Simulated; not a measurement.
# Sb3Ti2Ag3Se2, a composed functional: a self-consistent calculation at fixed positions

Program: an electronic-structure code (development build), plane waves with its own PAW datasets. The cell is a stack of two films. It was generated, and needn't be a real material.

## Input

Lengths are in Å, energies in eV and positions fractional. Keys for the starting density, mixing and convergence are left out.

```yaml
crystal:
  lattice:
    - [7.73143, -0.06524, -0.056748]
    - [0.034039, -4.006053, 0.009554]
    - [-0.058975, -0.01903, 8.022561]
  atoms:
    - { symbol: Sb, position: [0.68687, 0.5848, 0.107107] }
    - { symbol: Sb, position: [0.92524, 0.108382, 0.388861] }
    - { symbol: Ti, position: [0.06159, 0.532686, 0.163937] }
    - { symbol: Ti, position: [0.57641, 0.083031, 0.407973] }
    - { symbol: Sb, position: [0.32392, 0.547884, 0.432135] }
    - { symbol: Ag, position: [0.310637, 0.123577, 0.100163] }
    - { symbol: Ag, position: [0.418947, 0.779812, 0.755464] }
    - { symbol: Ag, position: [0.945288, 0.204473, 0.85929] }
    - { symbol: Se, position: [0.851631, 0.814826, 0.701784] }
    - { symbol: Se, position: [0.344582, 0.26234, 0.850705] }
kpoints:
  mp_grid: { grid: [3, 5, 3], shift: [0.5, 0.5, 0.5] }
magnetization:
  spin_polarized: false
scf:
  occupations: { method: fermi_dirac }
  lower_state_search: "off"
hamiltonian:
  pseudopotentials: { kind: paw }
  xc:
    exchange: { pbe: { weight: 1.0, kappa: 1.287, mu: 0.1216 } }
    correlation: lyp
basis:
  ecutwfc: 420
```

## Result

- Free energy: -57490.6017 eV per cell, -5749.0602 eV per atom (its zero depends on the PAW datasets)
- Energy extrapolated to zero smearing: -57490.4525 eV per cell
- Valence electrons: 158
- k-points at the start of the run: 23
- Spin: not polarised

Electrons near each atom are the smooth valence density's integral over a sphere (radii in Å: Sb 1.40, Ti 1.40, Ag 1.40, Se 1.40). The spheres may overlap, only waves up to 11 Å⁻¹ are summed, and the values aren't ionic charges.

| Atom | Electrons |
|---|---|
| Sb 1 | 12.95 |
| Sb 2 | 13.11 |
| Ti 3 | 10.72 |
| Ti 4 | 10.66 |
| Sb 5 | 13.15 |
| Ag 6 | 18.44 |
| Ag 7 | 18.48 |
| Ag 8 | 18.29 |
| Se 9 | 15.22 |
| Se 10 | 15.91 |

Long-wave Fourier components of the smooth valence density, as its integral over the cell times exp(-iG·r), in electrons:

| h k l | d, Å | Re | Im |
|---|---|---|---|
| 0 0 1 | 8.022 | 14.9 | 9.09 |
| 1 0 0 | 7.730 | -3.60 | -12.0 |
| 1 0 -1 | 5.608 | 3.50 | -8.33 |
| 1 0 1 | 5.526 | 1.06 | -12.4 |
| 0 0 2 | 4.011 | -16.9 | 15.0 |
| 0 1 0 | 4.006 | 9.36 | -11.8 |
| 2 0 0 | 3.865 | 3.60 | 52.0 |
| 0 1 1 | 3.591 | -15.9 | -5.10 |
| 1 0 -2 | 3.582 | -8.34 | -5.60 |
| 1 1 0 | 3.581 | -11.3 | -5.85 |
| 0 1 -1 | 3.577 | 5.27 | -27.2 |
| 1 0 2 | 3.539 | -1.08 | -0.75 |
| 1 -1 0 | 3.532 | 15.3 | 17.3 |
| 2 0 -1 | 3.502 | 29.1 | -9.65 |

This state isn't known to be the ground state.
